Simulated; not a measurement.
# Al4Ag4, BLYP: a self-consistent calculation at fixed positions

Program: an electronic-structure code (development build), plane waves with its own PAW datasets. The cell is strained, with displaced atoms. It was generated, and needn't be a real material.

## Input

Lengths are in Å, energies in eV and positions fractional. Keys for the starting density, mixing and convergence are left out.

```yaml
crystal:
  lattice:
    - [4.369382, 2.590249, -0.032169]
    - [-1.486876, 2.642928, -0.102859]
    - [-1.365218, 0.593506, 9.059437]
  atoms:
    - { symbol: Al, position: [0.180947, 0.457775, 0.11691] }
    - { symbol: Al, position: [0.674471, 0.940663, 0.11726] }
    - { symbol: Al, position: [0.303728, 0.090689, 0.880205] }
    - { symbol: Al, position: [0.818231, 0.56771, 0.881277] }
    - { symbol: Ag, position: [0.426908, 0.670986, 0.636505] }
    - { symbol: Ag, position: [0.94213, 0.190044, 0.637615] }
    - { symbol: Ag, position: [0.058487, 0.821065, 0.364538] }
    - { symbol: Ag, position: [0.553956, 0.329919, 0.36956] }
kpoints:
  mp_grid: { grid: [4, 6, 2], shift: [0.0, 0.0, 0.0] }
magnetization:
  spin_polarized: false
scf:
  occupations: { method: fermi_dirac }
  lower_state_search: "off"
hamiltonian:
  pseudopotentials: { kind: paw }
  xc: blyp
basis:
  ecutwfc: 420
```

## Result

- Free energy: -32585.1210 eV per cell, -4073.1401 eV per atom (its zero depends on the PAW datasets)
- Energy extrapolated to zero smearing: -32585.0749 eV per cell
- Valence electrons: 88
- k-points at the start of the run: 28
- Spin: not polarised

Electrons near each atom are the smooth valence density's integral over a sphere (radii in Å: Al 1.40, Ag 1.40). The spheres may overlap, only waves up to 11 Å⁻¹ are summed, and the values aren't ionic charges.

| Atom | Electrons |
|---|---|
| Al 1 | 2.11 |
| Al 2 | 2.08 |
| Al 3 | 2.12 |
| Al 4 | 2.11 |
| Ag 5 | 18.11 |
| Ag 6 | 18.12 |
| Ag 7 | 18.10 |
| Ag 8 | 18.09 |

Long-wave Fourier components of the smooth valence density, as its integral over the cell times exp(-iG·r), in electrons:

| h k l | d, Å | Re | Im |
|---|---|---|---|
| 0 0 1 | 9.089 | -40.4 | 0.67 |
| 1 0 0 | 5.051 | 0.54 | -1.95 |
| 1 0 -1 | 4.624 | -0.43 | 0.58 |
| 0 0 2 | 4.545 | -7.29 | 0.21 |
| 1 0 1 | 4.232 | 0.78 | 1.44 |
| 1 0 -2 | 3.568 | -0.20 | 1.06 |
| 1 0 2 | 3.216 | -1.84 | -0.16 |
| 0 0 3 | 3.030 | 41.0 | -1.65 |
| 0 1 0 | 3.019 | -2.08 | -0.34 |
| 0 1 1 | 2.953 | 2.51 | -0.29 |
| 0 1 -1 | 2.784 | 0.33 | 1.01 |
| 1 0 -3 | 2.726 | 0.26 | -2.29 |
| 0 1 2 | 2.637 | -0.86 | 0.20 |
| 1 1 0 | 2.630 | 32.9 | 0.47 |

This state isn't known to be the ground state.
